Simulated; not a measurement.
# Hg2Pd2, r2SCANh: a self-consistent calculation at fixed positions

Program: an electronic-structure code (development build), plane waves with its own PAW datasets. The cell matches entry 1537801 of the Crystallography Open Database, at 0.980 times its volume per atom.

## Input

Lengths are in Å, energies in eV and positions fractional. Keys for the starting density, mixing and convergence are left out.

```yaml
crystal:
  lattice:
    - [4.255565, 0.0, 0.0]
    - [0.0, 4.255565, 0.0]
    - [0.0, 0.0, 3.666639]
  atoms:
    - { symbol: Hg, position: [0.0, 0.0, 0.0] }
    - { symbol: Pd, position: [0.0, 0.5, 0.5], spin: 1.0 }
    - { symbol: Pd, position: [0.5, 0.0, 0.5], spin: 1.0 }
    - { symbol: Hg, position: [0.5, 0.5, 0.0] }
kpoints:
  mp_grid: { grid: [3, 3, 3], shift: [0, 0, 0] }
magnetization:
  spin_polarized: true
scf:
  occupations: { method: fermi_dirac, width: 0.0181 }
hamiltonian:
  pseudopotentials: { kind: paw }
  xc: r2scanh
basis:
  ecutwfc: 500
```

## Result

The hybrid ran on the mesh above. Its free energy and density were then corrected to a 4×4×5 mesh, by adding the change that an r2SCAN run showed between the two meshes.

- Free energy: -41625.0535 eV per cell, -10406.2634 eV per atom (its zero depends on the PAW datasets)
- Valence electrons: 76
- k-points at the start of the run: 6
- Spin: collinear, with every site's spin moment under 0.01 μB

Electrons near each atom are the smooth valence density's integral over a sphere (radii in Å: Hg 1.40, Pd 1.40). The spheres may overlap, only waves up to 11 Å⁻¹ are summed, and the values aren't ionic charges.

| Atom | Electrons |
|---|---|
| Hg 1 | 18.77 |
| Pd 2 | 17.38 |
| Pd 3 | 17.38 |
| Hg 4 | 18.77 |

Long-wave Fourier components of the smooth valence density, as its integral over the cell times exp(-iG·r), in electrons:

| h k l | d, Å | Re | Im |
|---|---|---|---|
| 0 0 1 | 3.667 | 2.01 | 0.00 |
| 1 1 0 | 3.009 | 1.62 | 0.00 |
| 1 -1 0 | 3.009 | 1.62 | 0.00 |
| 1 1 1 | 2.326 | 37.5 | 0.00 |
| 1 1 -1 | 2.326 | 37.5 | 0.00 |
| 1 -1 1 | 2.326 | 37.5 | 0.00 |
| 1 -1 -1 | 2.326 | 37.5 | 0.00 |
| 0 2 0 | 2.128 | 33.4 | 0.00 |
| 2 0 0 | 2.128 | 33.4 | 0.00 |
| 0 2 1 | 1.840 | 0.49 | 0.00 |
| 0 2 -1 | 1.840 | 0.49 | 0.00 |
| 2 0 1 | 1.840 | 0.49 | 0.00 |
| 2 0 -1 | 1.840 | 0.49 | 0.00 |
| 0 0 2 | 1.833 | 26.3 | 0.00 |

This state isn't known to be the ground state.
